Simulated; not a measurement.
# V2As2, PBE: a self-consistent calculation at fixed positions

Program: an electronic-structure code (development build), plane waves with its own PAW datasets. The cell is a known structure type with other elements put in, at an estimated volume. It was generated, and needn't be a real material.

## Input

Lengths are in Å, energies in eV and positions fractional. Keys for the starting density, mixing and convergence are left out.

```yaml
crystal:
  lattice:
    - [1.632761, 2.828025, 0.0]
    - [-1.632761, 2.828025, 0.0]
    - [0.0, 0.0, 6.387281]
  atoms:
    - { symbol: V, position: [0.0, 0.0, 0.0] }
    - { symbol: V, position: [0.0, 0.0, 0.5] }
    - { symbol: As, position: [0.3333, 0.3334, 0.25] }
    - { symbol: As, position: [0.6666, 0.6667, 0.75] }
kpoints:
  mp_grid: { grid: [6, 6, 3], shift: [0.0, 0.0, 0.5] }
magnetization:
  spin_polarized: false
scf:
  occupations: { method: gaussian, width: 0.0653 }
  lower_state_search: "off"
hamiltonian:
  pseudopotentials: { kind: paw }
  xc: pbe
basis:
  ecutwfc: 420
```

## Result

- Free energy: -15538.9053 eV per cell, -3884.7263 eV per atom (its zero depends on the PAW datasets)
- Energy extrapolated to zero smearing: -15538.9012 eV per cell
- Valence electrons: 56
- k-points at the start of the run: 26
- Spin: not polarised

Electrons near each atom are the smooth valence density's integral over a sphere (radii in Å: V 1.40, As 1.40). The spheres may overlap, only waves up to 11 Å⁻¹ are summed, and the values aren't ionic charges.

| Atom | Electrons |
|---|---|
| V 1 | 12.50 |
| V 2 | 12.50 |
| As 3 | 14.55 |
| As 4 | 14.55 |

Long-wave Fourier components of the smooth valence density, as the integral over the cell of the density times exp(-iG·r), in electrons:

| h k l | d, Å | Re | Im |
|---|---|---|---|
| 0 0 2 | 3.194 | -3.52 | 0.00 |
| 0 1 0 | 2.828 | 6.30 | 0.00 |
| 1 0 0 | 2.828 | 6.30 | 0.00 |
| 1 1 0 | 2.828 | 6.30 | 0.00 |
| 0 1 1 | 2.586 | -15.6 | 0.00 |
| 0 1 -1 | 2.586 | 15.6 | 0.00 |
| 1 0 1 | 2.586 | -15.6 | 0.00 |
| 1 0 -1 | 2.586 | 15.6 | 0.00 |
| 1 1 1 | 2.586 | 15.6 | 0.00 |
| 1 1 -1 | 2.586 | -15.6 | 0.00 |
| 0 1 2 | 2.117 | 19.6 | 0.00 |
| 0 1 -2 | 2.117 | 19.6 | 0.00 |
| 1 0 2 | 2.117 | 19.6 | 0.00 |
| 1 0 -2 | 2.117 | 19.6 | 0.00 |

This state isn't known to be the ground state.
